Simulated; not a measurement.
# Ir4Ce2Si4, r2SCAN: a self-consistent calculation at fixed positions

Program: an electronic-structure code (development build), plane waves with its own PAW datasets. The cell is a known structure type with other elements put in, at an estimated volume. It was generated, and needn't be a real material.

## Input

Lengths are in Å, energies in eV and positions fractional. Keys for the starting density, mixing and convergence are left out.

```yaml
crystal:
  lattice:
    - [4.22151555, 0.0, 0.0]
    - [0.0, 4.22151555, 0.0]
    - [0.0, 0.0, 9.42451781]
  atoms:
    - { symbol: Ir, position: [0.0, 0.5, 0.6391] }
    - { symbol: Ir, position: [0.5, 0.0, 0.3609] }
    - { symbol: Ce, position: [0.0, 0.5, 0.2434] }
    - { symbol: Ce, position: [0.5, 0.0, 0.7566] }
    - { symbol: Si, position: [0.0, 0.0, 0.5] }
    - { symbol: Si, position: [0.5, 0.5, 0.5] }
    - { symbol: Ir, position: [0.0, 0.0, 0.0] }
    - { symbol: Ir, position: [0.5, 0.5, 0.0] }
    - { symbol: Si, position: [0.0, 0.5, 0.894] }
    - { symbol: Si, position: [0.5, 0.0, 0.106] }
kpoints:
  mp_grid: { grid: [4, 4, 2], shift: [0.5, 0.5, 0.5] }
magnetization:
  spin_polarized: true
scf:
  occupations: { method: fermi_dirac }
hamiltonian:
  pseudopotentials: { kind: paw }
  xc: r2scan
basis:
  ecutwfc: 500
```

## Result

- Free energy: -63540.5506 eV per cell, -6354.0551 eV per atom (its zero depends on the PAW datasets)
- Energy extrapolated to zero smearing: -63540.4146 eV per cell
- Valence electrons: 108
- k-points at the start of the run: 16 (the crystal's symmetry wasn't imposed)
- Spin: collinear
- Total spin moment of the cell: about 2.0 μB

Electrons near each atom are the smooth valence density's integral over a sphere (radii in Å: Ir 1.40, Ce 1.40, Si 1.40). The spheres may overlap, only waves up to 11 Å⁻¹ are summed, and the values aren't ionic charges. The spin moments are the program's own, from other spheres that don't overlap.

| Atom | Electrons | Spin moment, μB |
|---|---|---|
| Ir 1 | 16.31 | -0.01 |
| Ir 2 | 16.31 | -0.01 |
| Ce 3 | 9.36 | 0.67 |
| Ce 4 | 9.36 | 0.67 |
| Si 5 | 3.66 | 0.00 |
| Si 6 | 3.66 | 0.00 |
| Ir 7 | 16.50 | 0.21 |
| Ir 8 | 16.50 | 0.21 |
| Si 9 | 4.39 | 0.01 |
| Si 10 | 4.39 | 0.01 |

Long-wave Fourier components of the smooth valence density, as its integral over the cell times exp(-iG·r), in electrons:

| h k l | d, Å | Re | Im |
|---|---|---|---|
| 0 0 1 | 9.425 | 10.8 | 0.00 |
| 0 0 2 | 4.712 | 12.4 | 0.00 |
| 0 1 1 | 3.853 | 0.00 | -8.20 |
| 0 1 -1 | 3.853 | 0.00 | 8.20 |
| 1 0 1 | 3.853 | 0.00 | 8.20 |
| 1 0 -1 | 3.853 | 0.00 | -8.20 |
| 0 1 2 | 3.144 | 0.00 | 19.0 |
| 0 1 -2 | 3.144 | 0.00 | -19.0 |
| 1 0 2 | 3.144 | 0.00 | -19.0 |
| 1 0 -2 | 3.144 | 0.00 | 19.0 |
| 0 0 3 | 3.142 | 34.3 | 0.00 |
| 1 1 0 | 2.985 | -8.89 | 0.00 |
| 1 -1 0 | 2.985 | -8.89 | 0.00 |
| 1 1 1 | 2.846 | 27.5 | 0.00 |

This state isn't known to be the ground state. An open f shell has many self-consistent states, and a run often ends in a higher one.
